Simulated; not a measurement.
# Ni2Sn2Ti2, r2SCAN: a self-consistent calculation at fixed positions

Program: an electronic-structure code (development build), plane waves with its own PAW datasets. The cell is strained, with displaced atoms. It was generated, and needn't be a real material.

## Input

Lengths are in Å, energies in eV and positions fractional. Keys for the starting density, mixing and convergence are left out.

```yaml
crystal:
  lattice:
    - [-2.901433, 0.030103, 3.025908]
    - [2.818454, -0.018714, 2.94293]
    - [-0.048817, 5.932429, 0.011388]
  atoms:
    - { symbol: Ni, position: [0.026088, 0.015222, 0.487477] }
    - { symbol: Ni, position: [0.493197, 0.507933, 0.003047] }
    - { symbol: Sn, position: [0.008735, 0.485052, 0.250649] }
    - { symbol: Sn, position: [0.519154, 0.00353, 0.76052] }
    - { symbol: Ti, position: [0.989768, 0.996013, 0.991231] }
    - { symbol: Ti, position: [0.494959, 0.480509, 0.491444] }
kpoints:
  mp_grid: { grid: [4, 5, 3], shift: [0.5, 0.0, 0.5] }
magnetization:
  spin_polarized: false
scf:
  occupations: { method: fermi_dirac }
  lower_state_search: "off"
hamiltonian:
  pseudopotentials: { kind: paw }
  xc: r2scan
basis:
  ecutwfc: 500
```

## Result

- Free energy: -28774.9805 eV per cell, -4795.8301 eV per atom (its zero depends on the PAW datasets)
- Energy extrapolated to zero smearing: -28774.9265 eV per cell
- Valence electrons: 88
- k-points at the start of the run: 30
- Spin: not polarised

Electrons near each atom are the smooth valence density's integral over a sphere (radii in Å: Ni 1.38, Sn 1.40, Ti 1.40). The spheres may overlap, only waves up to 11 Å⁻¹ are summed, and the values aren't ionic charges.

| Atom | Electrons |
|---|---|
| Ni 1 | 17.84 |
| Ni 2 | 17.87 |
| Sn 3 | 12.97 |
| Sn 4 | 12.93 |
| Ti 5 | 11.06 |
| Ti 6 | 10.98 |

Long-wave Fourier components of the smooth valence density, as the integral over the cell of the density times exp(-iG·r), in electrons:

| h k l | d, Å | Re | Im |
|---|---|---|---|
| 0 0 1 | 5.932 | 0.80 | -1.65 |
| 1 0 0 | 4.188 | -0.14 | -2.23 |
| 0 1 0 | 4.071 | 0.07 | -2.77 |
| 1 0 1 | 3.445 | -15.3 | -15.5 |
| 1 0 -1 | 3.398 | -11.6 | 20.5 |
| 0 1 -1 | 3.372 | -11.5 | -14.6 |
| 0 1 1 | 3.342 | -13.1 | 21.0 |
| 1 1 0 | 2.983 | 24.9 | -1.00 |
| 0 0 2 | 2.966 | 25.1 | 4.32 |
| 1 -1 0 | 2.859 | 24.8 | 1.92 |
| 1 1 1 | 2.669 | -1.52 | 1.71 |
| 1 1 -1 | 2.662 | 1.68 | 3.98 |
| 1 -1 1 | 2.592 | -0.12 | 1.64 |
| 1 -1 -1 | 2.559 | -0.66 | 4.13 |

This state isn't known to be the ground state. Spin polarisation was switched off, and a magnetic state may lie much lower.
